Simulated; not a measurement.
# Be2Rb2F8Pb, a composed functional: a self-consistent calculation at fixed positions

Program: an electronic-structure code (development build), plane waves with its own PAW datasets. The cell is a known structure type with other elements put in, then strained and with its atoms displaced. It was generated, and needn't be a real material.

## Input

Lengths are in Å, energies in eV and positions fractional. Keys for the starting density, mixing and convergence are left out.

```yaml
crystal:
  lattice:
    - [5.48143, 0.030393, -0.051433]
    - [-2.714394, 4.890296, -0.025897]
    - [-2.79637, 1.545308, 7.04412]
  atoms:
    - { symbol: Be, position: [0.407309, 0.593404, 0.228378] }
    - { symbol: Be, position: [0.596569, 0.419656, 0.778258] }
    - { symbol: Rb, position: [0.190026, 0.803883, 0.621421] }
    - { symbol: Rb, position: [0.801858, 0.187812, 0.391559] }
    - { symbol: F, position: [0.370143, 0.695139, 0.993566] }
    - { symbol: F, position: [0.641525, 0.301034, 0.012833] }
    - { symbol: Pb, position: [0.042068, 0.01313, 0.001667] }
    - { symbol: F, position: [0.295803, 0.733621, 0.317857] }
    - { symbol: F, position: [0.303954, 0.285457, 0.283704] }
    - { symbol: F, position: [0.738632, 0.725882, 0.30256] }
    - { symbol: F, position: [0.708963, 0.273883, 0.694518] }
    - { symbol: F, position: [0.253555, 0.28896, 0.6952] }
    - { symbol: F, position: [0.697792, 0.699263, 0.715313] }
kpoints:
  mp_grid: { grid: [4, 4, 3], shift: [0.0, 0.5, 0.0] }
magnetization:
  spin_polarized: false
scf:
  occupations: { method: fermi_dirac }
  lower_state_search: "off"
hamiltonian:
  pseudopotentials: { kind: paw }
  xc: { exchange: pbe, correlation: lda }
basis:
  ecutwfc: 420
```

## Result

- Free energy: -25372.2067 eV per cell, -1951.7082 eV per atom (its zero depends on the PAW datasets)
- Energy extrapolated to zero smearing: -25372.2067 eV per cell
- Valence electrons: 92
- k-points at the start of the run: 24
- Spin: not polarised

Electrons near each atom are the smooth valence density's integral over a sphere (radii in Å: Be 1.31, Rb 1.40, F 0.96, Pb 1.40). The spheres may overlap, only waves up to 11 Å⁻¹ are summed, and the values aren't ionic charges.

| Atom | Electrons |
|---|---|
| Be 1 | 5.40 |
| Be 2 | 6.09 |
| Rb 3 | 7.52 |
| Rb 4 | 7.52 |
| F 5 | 6.73 |
| F 6 | 6.73 |
| Pb 7 | 11.60 |
| F 8 | 6.76 |
| F 9 | 6.80 |
| F 10 | 6.79 |
| F 11 | 6.76 |
| F 12 | 6.77 |
| F 13 | 6.85 |

Long-wave Fourier components of the smooth valence density, as its integral over the cell times exp(-iG·r), in electrons:

| h k l | d, Å | Re | Im |
|---|---|---|---|
| 0 0 1 | 7.034 | 2.04 | 0.22 |
| 0 1 0 | 4.799 | 1.15 | -0.72 |
| 1 0 0 | 4.660 | -4.38 | -2.08 |
| 1 -1 -1 | 4.652 | -0.21 | -1.58 |
| 1 0 -1 | 4.418 | 4.13 | -3.03 |
| 0 1 1 | 4.412 | 8.64 | -2.60 |
| 1 -1 0 | 4.332 | 8.48 | -1.32 |
| 0 1 -1 | 3.630 | -0.68 | 0.49 |
| 1 -1 -2 | 3.545 | -1.86 | 0.10 |
| 0 0 2 | 3.517 | -8.30 | -0.24 |
| 1 0 1 | 3.507 | -4.51 | -1.04 |
| 1 0 -2 | 3.213 | 9.97 | -1.24 |
| 0 1 2 | 3.166 | 7.74 | 0.05 |
| 1 -1 1 | 3.150 | 10.9 | -1.92 |

This state isn't known to be the ground state.
